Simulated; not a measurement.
# Co7Mo6, r2SCAN: a self-consistent calculation at fixed positions

Program: an electronic-structure code (development build), plane waves with its own PAW datasets. The cell is a known structure type with other elements put in, at an estimated volume. It was generated, and needn't be a real material.

## Input

Lengths are in Å, energies in eV and positions fractional. Keys for the starting density, mixing and convergence are left out.

```yaml
crystal:
  lattice:
    - [4.769167, 0.0, 0.0]
    - [-2.384583, 4.130226, 0.0]
    - [-2.384583, 1.376742, 8.720567]
  atoms:
    - { symbol: Co, position: [0.0, 0.0, 0.0] }
    - { symbol: Co, position: [0.589, 0.90937, 0.77026] }
    - { symbol: Co, position: [0.09063, 0.90937, 0.77026] }
    - { symbol: Co, position: [0.09063, 0.411, 0.77026] }
    - { symbol: Co, position: [0.90937, 0.589, 0.22974] }
    - { symbol: Co, position: [0.90937, 0.09063, 0.22974] }
    - { symbol: Co, position: [0.411, 0.09063, 0.22974] }
    - { symbol: Mo, position: [0.16645, 0.83355, 0.49935] }
    - { symbol: Mo, position: [0.83355, 0.16645, 0.50065] }
    - { symbol: Mo, position: [0.34837, 0.65163, 0.04511] }
    - { symbol: Mo, position: [0.65163, 0.34837, 0.95489] }
    - { symbol: Mo, position: [0.45128, 0.54872, 0.35384] }
    - { symbol: Mo, position: [0.54872, 0.45128, 0.64616] }
kpoints:
  mp_grid: { grid: [5, 5, 2], shift: [0.0, 0.0, 0.5] }
magnetization:
  spin_polarized: false
scf:
  occupations: { method: fermi_dirac }
  lower_state_search: "off"
hamiltonian:
  pseudopotentials: { kind: paw }
  xc: r2scan
basis:
  ecutwfc: 500
```

## Result

- Free energy: -65724.3815 eV per cell, -5055.7217 eV per atom (its zero depends on the PAW datasets)
- Energy extrapolated to zero smearing: -65724.1209 eV per cell
- Valence electrons: 203
- k-points at the start of the run: 15
- Spin: not polarised

Electrons near each atom are the smooth valence density's integral over a sphere (radii in Å: Co 1.39, Mo 1.40). The spheres may overlap, only waves up to 11 Å⁻¹ are summed, and the values aren't ionic charges.

| Atom | Electrons |
|---|---|
| Co 1 | 17.00 |
| Co 2 | 17.16 |
| Co 3 | 17.16 |
| Co 4 | 17.16 |
| Co 5 | 17.16 |
| Co 6 | 17.16 |
| Co 7 | 17.16 |
| Mo 8 | 12.68 |
| Mo 9 | 12.68 |
| Mo 10 | 12.54 |
| Mo 11 | 12.54 |
| Mo 12 | 12.85 |
| Mo 13 | 12.85 |

Long-wave Fourier components of the smooth valence density, as its integral over the cell times exp(-iG·r), in electrons:

| h k l | d, Å | Re | Im |
|---|---|---|---|
| 0 0 1 | 8.721 | 12.0 | 0.00 |
| 0 0 2 | 4.360 | -37.5 | 0.00 |
| 1 0 0 | 4.080 | 17.8 | 0.00 |
| 0 1 0 | 4.080 | 17.8 | 0.00 |
| 1 -1 -1 | 4.080 | 17.8 | 0.00 |
| 1 0 -1 | 3.939 | 1.63 | 0.00 |
| 1 -1 0 | 3.939 | 1.63 | 0.00 |
| 0 1 1 | 3.939 | 1.63 | 0.00 |
| 1 0 1 | 3.492 | 14.3 | 0.00 |
| 1 -1 -2 | 3.492 | 14.3 | 0.00 |
| 0 1 -1 | 3.492 | 14.3 | 0.00 |
| 1 -1 1 | 3.242 | -5.05 | 0.00 |
| 0 1 2 | 3.242 | -5.05 | 0.00 |
| 1 0 -2 | 3.242 | -5.05 | 0.00 |

This state isn't known to be the ground state.
